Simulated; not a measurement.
# O3LaV, r2SCAN with spin-orbit coupling: a self-consistent calculation at fixed positions

Program: an electronic-structure code (development build), plane waves with its own PAW datasets. The cell is strained, with displaced atoms. It was generated, and needn't be a real material.

## Input

Lengths are in Å, energies in eV and positions fractional. Keys for the starting density, mixing and convergence are left out.

```yaml
crystal:
  lattice:
    - [3.893213, -0.111647, -0.035454]
    - [-0.111647, 4.051106, -0.078797]
    - [-0.035454, -0.078797, 4.029004]
  atoms:
    - { symbol: O, position: [0.503162, 0.487584, 0.995866] }
    - { symbol: O, position: [0.027069, 0.504221, 0.503089] }
    - { symbol: O, position: [0.518401, 0.999741, 0.505703] }
    - { symbol: La, position: [0.988652, 0.004486, 0.99636] }
    - { symbol: V, position: [0.519707, 0.498798, 0.490138], spin: 2, spin_axis: [-0.0088, -0.01955, 0.99977] }
kpoints:
  mp_grid: { grid: [5, 5, 5], shift: [0.5, 0.5, 0.5] }
magnetization:
  noncollinear: true
  spin_orbit: true
scf:
  occupations: { method: fermi_dirac }
hamiltonian:
  pseudopotentials: { kind: paw_fr }
  xc: r2scan
basis:
  ecutwfc: 500
```

## Result

- Free energy: -10880.5873 eV per cell, -2176.1175 eV per atom (its zero depends on the PAW datasets)
- Energy extrapolated to zero smearing: -10880.5523 eV per cell
- Valence electrons: 42
- k-points at the start of the run: 125
- Spin: spinor wavefunctions
- Total spin moment of the cell: about (0.0, 0.0, 2.0) μB

Electrons near each atom are the smooth valence density's integral over a sphere (radii in Å: O 0.95, La 1.40, V 1.40). The spheres may overlap, only waves up to 11 Å⁻¹ are summed, and the values aren't ionic charges. The spin moments are the program's own, under a smooth weight round each atom that overlaps its neighbours', so an atom can show some of a neighbour's spin and they needn't add up to the total.

| Atom | Electrons | Spin moment (x, y, z), μB |
|---|---|---|
| O 1 | 5.73 | 0.00, 0.00, 0.17 |
| O 2 | 5.75 | 0.00, 0.00, 0.16 |
| O 3 | 5.72 | 0.00, 0.00, 0.17 |
| La 4 | 8.02 | 0.00, 0.00, 0.05 |
| V 5 | 12.98 | -0.01, -0.03, 1.60 |

Long-wave Fourier components of the smooth valence density, as the integral over the cell of the density times exp(-iG·r), in electrons:

| h k l | d, Å | Re | Im |
|---|---|---|---|
| 0 1 0 | 4.044 | -9.10 | -0.51 |
| 0 0 1 | 4.026 | -9.11 | -0.05 |
| 1 0 0 | 3.888 | -9.14 | 1.44 |
| 0 1 -1 | 2.912 | 7.39 | -1.08 |
| 1 -1 0 | 2.886 | 7.30 | 0.04 |
| 1 0 -1 | 2.825 | 7.03 | -0.79 |
| 0 1 1 | 2.798 | 7.01 | 0.03 |
| 1 0 1 | 2.770 | 6.94 | -0.02 |
| 1 1 0 | 2.727 | 6.83 | 0.82 |
| 1 -1 1 | 2.361 | 6.71 | -0.69 |
| 1 -1 -1 | 2.330 | 6.71 | 0.27 |
| 1 1 -1 | 2.301 | 6.54 | 0.43 |
| 1 1 1 | 2.216 | 5.92 | -0.50 |
| 0 2 0 | 2.022 | 16.4 | 0.33 |

This state isn't known to be the ground state.
